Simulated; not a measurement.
# Cu3SbSe4, PBE: a self-consistent calculation at fixed positions

Program: an electronic-structure code (development build), plane waves with its own PAW datasets. The cell is strained, with displaced atoms. It was generated, and needn't be a real material.

## Input

Lengths are in Å, energies in eV and positions fractional. Keys for the starting density, mixing and convergence are left out.

```yaml
crystal:
  lattice:
    - [0.002324, 5.6063, 0.000495]
    - [5.598444, 0.002324, 0.00391]
    - [2.796489, 2.803819, -5.575481]
  atoms:
    - { symbol: Cu, position: [0.506287, 0.504455, 0.992854] }
    - { symbol: Sb, position: [0.999373, 0.000461, 0.992119] }
    - { symbol: Se, position: [0.604323, 0.626609, 0.256315] }
    - { symbol: Se, position: [0.392162, 0.846971, 0.757133] }
    - { symbol: Se, position: [0.105123, 0.113559, 0.266004] }
    - { symbol: Se, position: [0.896258, 0.388172, 0.742941] }
    - { symbol: Cu, position: [0.754177, 0.240123, 0.490528] }
    - { symbol: Cu, position: [0.24176, 0.734841, 0.507094] }
kpoints:
  mp_grid: { grid: [4, 4, 3], shift: [0.0, 0.0, 0.5] }
magnetization:
  spin_polarized: false
scf:
  occupations: { method: fermi_dirac }
  lower_state_search: "off"
hamiltonian:
  pseudopotentials: { kind: paw }
  xc: pbe
basis:
  ecutwfc: 420
```

## Result

- Free energy: -48236.9031 eV per cell, -6029.6129 eV per atom (its zero depends on the PAW datasets)
- Energy extrapolated to zero smearing: -48236.8855 eV per cell
- Valence electrons: 136
- k-points at the start of the run: 26
- Spin: not polarised

Electrons near each atom are the smooth valence density's integral over a sphere (radii in Å: Cu 1.40, Sb 1.40, Se 1.40). The spheres may overlap, only waves up to 11 Å⁻¹ are summed, and the values aren't ionic charges.

| Atom | Electrons |
|---|---|
| Cu 1 | 18.65 |
| Sb 2 | 13.25 |
| Se 3 | 15.18 |
| Se 4 | 15.21 |
| Se 5 | 15.20 |
| Se 6 | 15.27 |
| Cu 7 | 18.57 |
| Cu 8 | 18.75 |

Long-wave Fourier components of the smooth valence density, as its integral over the cell times exp(-iG·r), in electrons:

| h k l | d, Å | Re | Im |
|---|---|---|---|
| 0 0 1 | 5.578 | -6.97 | 1.17 |
| 1 0 0 | 5.010 | -3.68 | 0.41 |
| 1 0 1 | 5.009 | -6.11 | 0.59 |
| 0 1 0 | 5.006 | -7.59 | 3.61 |
| 0 1 1 | 5.001 | -7.78 | -1.76 |
| 1 1 1 | 3.963 | -5.57 | -7.11 |
| 1 -1 0 | 3.960 | -5.17 | 8.63 |
| 1 1 0 | 3.232 | 56.1 | -43.2 |
| 1 -1 1 | 3.230 | 51.2 | -45.6 |
| 1 1 2 | 3.229 | 55.4 | 49.9 |
| 1 -1 -1 | 3.228 | 54.2 | 41.4 |
| 0 1 -1 | 3.099 | -2.45 | 4.61 |
| 1 0 -1 | 3.099 | -10.0 | 0.37 |
| 1 0 2 | 3.099 | -5.77 | -0.21 |

This state isn't known to be the ground state.
